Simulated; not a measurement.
# Ag2EuAs2, PBE: a self-consistent calculation at fixed positions

Program: an electronic-structure code (development build), plane waves with its own PAW datasets. The cell is a known structure type with other elements put in, then strained and with its atoms displaced. It was generated, and needn't be a real material.

## Input

Lengths are in Å, energies in eV and positions fractional. Keys for the starting density, mixing and convergence are left out.

```yaml
crystal:
  lattice:
    - [-0.040256, 4.222208, 0.099109]
    - [4.295734, -0.040256, 0.005676]
    - [2.120157, 1.958593, -5.70602]
  atoms:
    - { symbol: Ag, position: [0.77394, 0.292566, 0.499353] }
    - { symbol: Ag, position: [0.260797, 0.758313, 0.483812] }
    - { symbol: Eu, position: [0.919961, 0.937229, 0.033443] }
    - { symbol: As, position: [0.377522, 0.36991, 0.271408] }
    - { symbol: As, position: [0.585574, 0.632332, 0.774377] }
kpoints:
  mp_grid: { grid: [5, 5, 3], shift: [0.0, 0.0, 0.0] }
magnetization:
  spin_polarized: false
scf:
  occupations: { method: fermi_dirac }
  lower_state_search: "off"
hamiltonian:
  pseudopotentials: { kind: paw }
  xc: pbe
basis:
  ecutwfc: 420
```

## Result

- Free energy: -33654.7944 eV per cell, -6730.9589 eV per atom (its zero depends on the PAW datasets)
- Energy extrapolated to zero smearing: -33654.3473 eV per cell
- Valence electrons: 85
- k-points at the start of the run: 38
- Spin: not polarised

Electrons near each atom are the smooth valence density's integral over a sphere (radii in Å: Ag 1.40, Eu 1.40, As 1.40). The spheres may overlap, only waves up to 11 Å⁻¹ are summed, and the values aren't ionic charges.

| Atom | Electrons |
|---|---|
| Ag 1 | 18.29 |
| Ag 2 | 18.32 |
| Eu 3 | 14.72 |
| As 4 | 14.34 |
| As 5 | 14.09 |

Long-wave Fourier components of the smooth valence density, as its integral over the cell times exp(-iG·r), in electrons:

| h k l | d, Å | Re | Im |
|---|---|---|---|
| 0 0 1 | 5.754 | -19.5 | -4.74 |
| 0 1 0 | 4.028 | -8.23 | 5.28 |
| 1 0 0 | 4.021 | -6.97 | 3.50 |
| 0 1 1 | 4.020 | -0.95 | 4.34 |
| 1 0 1 | 3.902 | -5.80 | 3.95 |
| 1 -1 0 | 3.039 | 4.13 | 2.21 |
| 1 1 1 | 2.981 | 3.19 | 10.7 |
| 1 0 -1 | 2.906 | 18.6 | 9.15 |
| 0 0 2 | 2.877 | 13.8 | 4.38 |
| 0 1 -1 | 2.866 | 23.0 | 6.91 |
| 0 1 2 | 2.856 | 16.6 | -3.72 |
| 1 0 2 | 2.775 | 26.8 | -1.80 |
| 1 -1 -1 | 2.722 | 34.8 | 3.61 |
| 1 1 0 | 2.686 | 29.1 | 0.88 |

This state isn't known to be the ground state.
